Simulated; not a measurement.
# Na4Al2Te2, HSE06: a self-consistent calculation at fixed positions

Program: an electronic-structure code (development build), plane waves with its own PAW datasets. The cell is a known structure type with other elements put in, at an estimated volume. It was generated, and needn't be a real material.

## Input

Lengths are in Å, energies in eV and positions fractional. Keys for the starting density, mixing and convergence are left out.

```yaml
crystal:
  lattice:
    - [5.23218, 0.0, 0.0]
    - [-2.61609, 4.531205, 0.0]
    - [0.0, 0.0, 10.46208]
  atoms:
    - { symbol: Na, position: [0.3333, 0.6667, 0.5797] }
    - { symbol: Na, position: [0.6666, 0.3333, 0.0797] }
    - { symbol: Na, position: [0.3333, 0.6667, 0.9203] }
    - { symbol: Na, position: [0.6667, 0.3334, 0.4203] }
    - { symbol: Al, position: [0.0, 0.0, 0.25] }
    - { symbol: Al, position: [0.0, 0.0, 0.75] }
    - { symbol: Te, position: [0.3333, 0.6667, 0.25] }
    - { symbol: Te, position: [0.6666, 0.3333, 0.75] }
kpoints:
  mp_grid: { grid: [3, 3, 1], shift: [0, 0, 0] }
magnetization:
  spin_polarized: false
scf:
  occupations: { method: fermi_dirac }
hamiltonian:
  pseudopotentials: { kind: paw }
  xc: hse06
basis:
  ecutwfc: 420
```

## Result

The hybrid ran on the mesh above. Its free energy and density were then corrected to a 4×4×2 mesh, by adding the change that a PBE run showed between the two meshes.

- Free energy: -20991.4159 eV per cell, -2623.9270 eV per atom (its zero depends on the PAW datasets)
- Valence electrons: 74
- k-points at the start of the run: 5
- Spin: not polarised

Electrons near each atom are the smooth valence density's integral over a sphere (radii in Å: Na 1.40, Al 1.40, Te 1.40). The spheres may overlap, only waves up to 11 Å⁻¹ are summed, and the values aren't ionic charges.

| Atom | Electrons |
|---|---|
| Na 1 | 8.18 |
| Na 2 | 8.18 |
| Na 3 | 8.18 |
| Na 4 | 8.18 |
| Al 5 | 1.73 |
| Al 6 | 1.73 |
| Te 7 | 14.10 |
| Te 8 | 14.10 |

Long-wave Fourier components of the smooth valence density, as its integral over the cell times exp(-iG·r), in electrons:

| h k l | d, Å | Re | Im |
|---|---|---|---|
| 0 0 2 | 5.231 | -13.0 | 0.00 |
| 0 1 0 | 4.531 | -24.5 | 0.00 |
| 1 0 0 | 4.531 | -24.5 | -0.01 |
| 1 -1 0 | 4.531 | -24.5 | -0.01 |
| 0 1 1 | 4.158 | 8.31 | 0.00 |
| 0 1 -1 | 4.158 | -8.31 | 0.00 |
| 1 0 1 | 4.158 | -8.31 | -0.01 |
| 1 0 -1 | 4.158 | 8.30 | 0.00 |
| 1 -1 1 | 4.158 | 8.30 | 0.00 |
| 1 -1 -1 | 4.158 | -8.30 | 0.00 |
| 0 1 2 | 3.425 | 1.61 | 0.00 |
| 0 1 -2 | 3.425 | 1.62 | 0.00 |
| 1 0 2 | 3.425 | 1.62 | 0.01 |
| 1 0 -2 | 3.425 | 1.63 | 0.00 |

This state isn't known to be the ground state.
